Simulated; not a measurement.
# Bi2In2, PBEsol: a self-consistent calculation at fixed positions

Program: an electronic-structure code (development build), plane waves with its own PAW datasets. The cell is strained, with displaced atoms. It was generated, and needn't be a real material.

## Input

Lengths are in Å, energies in eV and positions fractional. Keys for the starting density, mixing and convergence are left out.

```yaml
crystal:
  lattice:
    - [4.940737, 0.00446, -0.005368]
    - [0.00446, 4.941258, -0.001789]
    - [-0.005117, -0.001706, 4.724365]
  atoms:
    - { symbol: Bi, position: [0.026599, 0.481326, 0.338742] }
    - { symbol: Bi, position: [0.519771, 0.031044, 0.556429] }
    - { symbol: In, position: [0.978059, 0.958558, 0.945097] }
    - { symbol: In, position: [0.548605, 0.471022, 0.945159] }
kpoints:
  mp_grid: { grid: [4, 4, 4], shift: [0.0, 0.0, 0.5] }
magnetization:
  spin_polarized: false
scf:
  occupations: { method: fermi_dirac, width: 0.0187 }
  lower_state_search: "off"
hamiltonian:
  pseudopotentials: { kind: paw }
  xc: pbesol
basis:
  ecutwfc: 420
```

## Result

- Free energy: -35534.5695 eV per cell, -8883.6424 eV per atom (its zero depends on the PAW datasets)
- Energy extrapolated to zero smearing: -35534.5680 eV per cell
- Valence electrons: 56
- k-points at the start of the run: 32
- Spin: not polarised

Electrons near each atom are the smooth valence density's integral over a sphere (radii in Å: Bi 1.40, In 1.40). The spheres may overlap, only waves up to 11 Å⁻¹ are summed, and the values aren't ionic charges.

| Atom | Electrons |
|---|---|
| Bi 1 | 12.82 |
| Bi 2 | 12.85 |
| In 3 | 11.43 |
| In 4 | 11.45 |

Long-wave Fourier components of the smooth valence density, as its integral over the cell times exp(-iG·r), in electrons:

| h k l | d, Å | Re | Im |
|---|---|---|---|
| 0 1 0 | 4.941 | -0.31 | -2.78 |
| 1 0 0 | 4.941 | 0.31 | 4.01 |
| 0 0 1 | 4.724 | 2.57 | 1.20 |
| 1 1 0 | 3.497 | -1.52 | 5.57 |
| 1 -1 0 | 3.491 | -1.92 | -3.10 |
| 1 0 -1 | 3.418 | 6.86 | 13.7 |
| 0 1 -1 | 3.416 | -3.20 | -7.81 |
| 0 1 1 | 3.413 | -4.16 | 13.3 |
| 1 0 1 | 3.411 | 1.07 | -7.31 |
| 1 1 -1 | 2.813 | 24.3 | -8.97 |
| 1 -1 -1 | 2.809 | 19.7 | -12.4 |
| 1 1 1 | 2.808 | 21.9 | 7.77 |
| 1 -1 1 | 2.806 | 26.3 | 3.37 |
| 0 2 0 | 2.471 | 22.8 | 4.40 |

This state isn't known to be the ground state.
